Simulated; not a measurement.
# GaBaGeH, PBE: a self-consistent calculation at fixed positions

Program: an electronic-structure code (development build), plane waves with its own PAW datasets. The cell is strained, with displaced atoms. It was generated, and needn't be a real material.

## Input

Lengths are in Å, energies in eV and positions fractional. Keys for the starting density, mixing and convergence are left out.

```yaml
crystal:
  lattice:
    - [2.104667, 3.665088, 0.031807]
    - [-2.178382, 3.707648, 0.031742]
    - [7.8e-05, 0.044176, 5.132259]
  atoms:
    - { symbol: Ga, position: [0.682151, 0.655576, 0.551661] }
    - { symbol: Ba, position: [0.004711, 0.990113, 0.994623] }
    - { symbol: Ge, position: [0.343976, 0.343796, 0.450383] }
    - { symbol: H, position: [0.634708, 0.685366, 0.878249] }
kpoints:
  mp_grid: { grid: [5, 5, 4], shift: [0.0, 0.0, 0.0] }
magnetization:
  spin_polarized: false
scf:
  occupations: { method: fermi_dirac }
  lower_state_search: "off"
hamiltonian:
  pseudopotentials: { kind: paw }
  xc: pbe
basis:
  ecutwfc: 420
```

## Result

- Free energy: -14045.2841 eV per cell, -3511.3210 eV per atom (its zero depends on the PAW datasets)
- Energy extrapolated to zero smearing: -14045.2822 eV per cell
- Valence electrons: 38
- k-points at the start of the run: 51
- Spin: not polarised

Electrons near each atom are the smooth valence density's integral over a sphere (radii in Å: Ga 1.40, Ba 1.40, Ge 1.40, H 0.66). The spheres may overlap, only waves up to 11 Å⁻¹ are summed, and the values aren't ionic charges.

| Atom | Electrons |
|---|---|
| Ga 1 | 12.27 |
| Ba 2 | 7.43 |
| Ge 3 | 13.07 |
| H 4 | 0.70 |

Long-wave Fourier components of the smooth valence density, as its integral over the cell times exp(-iG·r), in electrons:

| h k l | d, Å | Re | Im |
|---|---|---|---|
| 0 0 1 | 5.132 | -15.0 | 0.70 |
| 0 1 0 | 3.735 | -7.27 | 0.35 |
| 1 1 0 | 3.685 | -5.05 | 0.91 |
| 1 0 0 | 3.671 | -6.05 | 0.59 |
| 0 1 1 | 3.032 | 7.86 | 1.22 |
| 1 1 1 | 3.018 | 17.0 | -2.05 |
| 0 1 -1 | 3.008 | 18.6 | 1.27 |
| 1 0 1 | 2.998 | 6.24 | 0.38 |
| 1 0 -1 | 2.973 | 17.1 | -0.13 |
| 1 1 -1 | 2.969 | 5.43 | -1.09 |
| 0 0 2 | 2.566 | 16.1 | 0.91 |
| 1 2 0 | 2.150 | 16.7 | -1.10 |
| 1 -1 0 | 2.141 | 16.7 | -1.18 |
| 0 1 2 | 2.123 | 1.47 | -0.34 |

This state isn't known to be the ground state.
